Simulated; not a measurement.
# Si2C6Br4, r2SCAN: a self-consistent calculation at fixed positions

Program: an electronic-structure code (development build), plane waves with its own PAW datasets. The cell is a known structure type with other elements put in, at an estimated volume. It was generated, and needn't be a real material.

## Input

Lengths are in Å, energies in eV and positions fractional. Keys for the starting density, mixing and convergence are left out.

```yaml
crystal:
  lattice:
    - [0.0, 6.402246, 0.0]
    - [5.546131, -3.201123, 0.0]
    - [0.0, 0.0, -5.115416]
  atoms:
    - { symbol: Si, position: [0.166, 0.0, 0.437] }
    - { symbol: Si, position: [0.834, 0.0, 0.937] }
    - { symbol: C, position: [0.416, 0.26, 0.5] }
    - { symbol: C, position: [0.584, 0.74, 0.0] }
    - { symbol: C, position: [0.156, 0.74, 0.5] }
    - { symbol: C, position: [0.844, 0.26, 0.0] }
    - { symbol: Br, position: [0.505, 0.332, 0.0] }
    - { symbol: Br, position: [0.495, 0.668, 0.5] }
    - { symbol: Br, position: [0.173, 0.668, 0.0] }
    - { symbol: Br, position: [0.827, 0.332, 0.5] }
    - { symbol: C, position: [0.077, 0.0, 0.105] }
    - { symbol: C, position: [0.923, 0.0, 0.605] }
kpoints:
  mp_grid: { grid: [3, 3, 4], shift: [0.0, 0.0, 0.5] }
magnetization:
  spin_polarized: false
scf:
  occupations: { method: fermi_dirac }
  lower_state_search: "off"
hamiltonian:
  pseudopotentials: { kind: paw }
  xc: r2scan
basis:
  ecutwfc: 500
```

## Result

- Free energy: -13931.1369 eV per cell, -1160.9281 eV per atom (its zero depends on the PAW datasets)
- Energy extrapolated to zero smearing: -13931.0224 eV per cell
- Valence electrons: 60
- k-points at the start of the run: 8
- Spin: not polarised

Electrons near each atom are the smooth valence density's integral over a sphere (radii in Å: Si 1.40, C 1.06, Br 1.40). The spheres may overlap, only waves up to 11 Å⁻¹ are summed, and the values aren't ionic charges.

| Atom | Electrons |
|---|---|
| Si 1 | 5.65 |
| Si 2 | 5.65 |
| C 3 | 3.58 |
| C 4 | 3.58 |
| C 5 | 3.58 |
| C 6 | 3.58 |
| Br 7 | 5.92 |
| Br 8 | 5.92 |
| Br 9 | 5.92 |
| Br 10 | 5.92 |
| C 11 | 3.78 |
| C 12 | 3.78 |

Long-wave Fourier components of the smooth valence density, as its integral over the cell times exp(-iG·r), in electrons:

| h k l | d, Å | Re | Im |
|---|---|---|---|
| 0 1 0 | 5.546 | 0.99 | 0.00 |
| 1 0 0 | 5.545 | 1.08 | 0.00 |
| 1 -1 0 | 5.545 | 1.08 | 0.00 |
| 1 0 1 | 3.760 | -2.76 | 1.58 |
| 1 0 -1 | 3.760 | 2.76 | 1.58 |
| 1 -1 1 | 3.760 | -2.76 | 1.58 |
| 1 -1 -1 | 3.760 | 2.76 | 1.58 |
| 1 1 0 | 3.202 | 14.0 | 0.00 |
| 1 -2 0 | 3.202 | 14.0 | 0.00 |
| 2 -1 0 | 3.201 | -12.6 | 0.00 |
| 0 2 0 | 2.773 | -7.09 | 0.00 |
| 2 0 0 | 2.772 | 4.08 | 0.00 |
| 2 -2 0 | 2.772 | 4.08 | 0.00 |
| 1 1 1 | 2.714 | -1.73 | 1.36 |

This state isn't known to be the ground state.
